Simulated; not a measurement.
# Rh3LaB, PBE: a self-consistent calculation at fixed positions

Program: an electronic-structure code (development build), plane waves with its own PAW datasets. The cell is strained, with displaced atoms. It was generated, and needn't be a real material.

## Input

Lengths are in Å, energies in eV and positions fractional. Keys for the starting density, mixing and convergence are left out.

```yaml
crystal:
  lattice:
    - [4.219308, -0.000167, 0.069691]
    - [-0.000167, 4.211923, 0.128905]
    - [0.069691, 0.128905, 4.12432]
  atoms:
    - { symbol: Rh, position: [0.014959, 0.515731, 0.499217] }
    - { symbol: Rh, position: [0.503025, 0.989036, 0.533557] }
    - { symbol: Rh, position: [0.538201, 0.526739, 0.996422] }
    - { symbol: La, position: [0.000192, 0.992851, 0.973371] }
    - { symbol: B, position: [0.491949, 0.508879, 0.537148] }
kpoints:
  mp_grid: { grid: [4, 4, 5], shift: [0.0, 0.0, 0.5] }
magnetization:
  spin_polarized: false
scf:
  occupations: { method: fermi_dirac, width: 0.0769 }
  lower_state_search: "off"
hamiltonian:
  pseudopotentials: { kind: paw }
  xc: pbe
basis:
  ecutwfc: 420
```

## Result

- Free energy: -25617.2025 eV per cell, -5123.4405 eV per atom (its zero depends on the PAW datasets)
- Energy extrapolated to zero smearing: -25617.1722 eV per cell
- Valence electrons: 65
- k-points at the start of the run: 42
- Spin: not polarised

Electrons near each atom are the smooth valence density's integral over a sphere (radii in Å: Rh 1.40, La 1.40, B 1.15). The spheres may overlap, only waves up to 11 Å⁻¹ are summed, and the values aren't ionic charges.

| Atom | Electrons |
|---|---|
| Rh 1 | 16.56 |
| Rh 2 | 16.60 |
| Rh 3 | 16.66 |
| La 4 | 8.54 |
| B 5 | 3.55 |

Long-wave Fourier components of the smooth valence density, as its integral over the cell times exp(-iG·r), in electrons:

| h k l | d, Å | Re | Im |
|---|---|---|---|
| 1 0 0 | 4.218 | -8.58 | 2.05 |
| 0 1 0 | 4.206 | -8.69 | 4.88 |
| 0 0 1 | 4.117 | -8.60 | 4.53 |
| 0 1 1 | 3.037 | -5.32 | 2.54 |
| 1 0 1 | 2.996 | -5.41 | 1.24 |
| 1 -1 0 | 2.981 | -5.36 | 0.11 |
| 1 1 0 | 2.976 | -6.03 | -2.54 |
| 1 0 -1 | 2.898 | -5.25 | 5.51 |
| 0 1 -1 | 2.855 | -4.88 | -2.16 |
| 1 1 1 | 2.493 | 27.6 | -5.64 |
| 1 -1 -1 | 2.438 | 27.7 | -0.67 |
| 1 -1 1 | 2.391 | 26.7 | -2.45 |
| 1 1 -1 | 2.338 | 25.1 | -3.45 |
| 2 0 0 | 2.109 | 23.0 | -4.88 |

This state isn't known to be the ground state.
